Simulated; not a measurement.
# OsF6K, a composed functional: a self-consistent calculation at fixed positions

Program: an electronic-structure code (development build), plane waves with its own PAW datasets. The cell is a slab in vacuum. It was generated, and needn't be a real material.

## Input

Lengths are in Å, energies in eV and positions fractional. Keys for the starting density, mixing and convergence are left out.

```yaml
crystal:
  lattice:
    - [5.024706, 0.0, 0.0]
    - [-0.677835, 5.017203, 0.0]
    - [0.0, 0.0, 15.156054]
  atoms:
    - { symbol: Os, position: [0.875968, 0.863886, 0.277173] }
    - { symbol: F, position: [0.705728, 0.999392, 0.173038] }
    - { symbol: F, position: [0.62231, 0.638021, 0.306219] }
    - { symbol: F, position: [0.026193, 0.62447, 0.208252] }
    - { symbol: F, position: [0.189885, 0.878122, 0.039462] }
    - { symbol: F, position: [0.180764, 0.084187, 0.235329] }
    - { symbol: F, position: [0.877615, 0.281251, 0.017661] }
    - { symbol: K, position: [0.463482, 0.451058, 0.119585] }
kpoints:
  mp_grid: { grid: [4, 4, 1], shift: [0.0, 0.5, 0.0] }
magnetization:
  spin_polarized: false
scf:
  occupations: { method: methfessel_paxton, width: 0.1131 }
  lower_state_search: "off"
hamiltonian:
  pseudopotentials: { kind: paw }
  xc: { exchange: { rpbe: 0.64, rpw86: 0.36 }, correlation: pbe }
basis:
  ecutwfc: 420
```

## Result

- Free energy: -17830.8238 eV per cell, -2228.8530 eV per atom (its zero depends on the PAW datasets)
- Energy extrapolated to zero smearing: -17830.8065 eV per cell
- Valence electrons: 67
- k-points at the start of the run: 8
- Spin: not polarised

Electrons near each atom are the smooth valence density's integral over a sphere (radii in Å: Os 1.40, F 0.96, K 1.40). The spheres may overlap, only waves up to 11 Å⁻¹ are summed, and the values aren't ionic charges.

| Atom | Electrons |
|---|---|
| Os 1 | 15.97 |
| F 2 | 6.62 |
| F 3 | 6.93 |
| F 4 | 6.72 |
| F 5 | 6.43 |
| F 6 | 6.72 |
| F 7 | 6.43 |
| K 8 | 7.79 |

Long-wave Fourier components of the smooth valence density, as its integral over the cell times exp(-iG·r), in electrons:

| h k l | d, Å | Re | Im |
|---|---|---|---|
| 0 0 1 | 15.156 | 20.9 | -49.8 |
| 0 0 2 | 7.578 | -21.6 | -13.8 |
| 0 0 3 | 5.052 | 5.44 | 13.8 |
| 0 1 0 | 5.017 | 8.37 | 11.6 |
| 1 0 0 | 4.979 | 11.9 | 9.23 |
| 0 1 1 | 4.763 | 14.6 | -13.2 |
| 0 1 -1 | 4.763 | -12.7 | 1.64 |
| 1 0 1 | 4.731 | 12.3 | -11.4 |
| 1 0 -1 | 4.731 | -5.74 | 4.69 |
| 0 1 2 | 4.183 | -12.1 | -14.4 |
| 0 1 -2 | 4.183 | -1.14 | -14.9 |
| 1 0 2 | 4.162 | -10.4 | -6.80 |
| 1 0 -2 | 4.162 | 0.11 | -10.4 |
| 1 -1 0 | 3.798 | 13.9 | -4.00 |

This state isn't known to be the ground state.
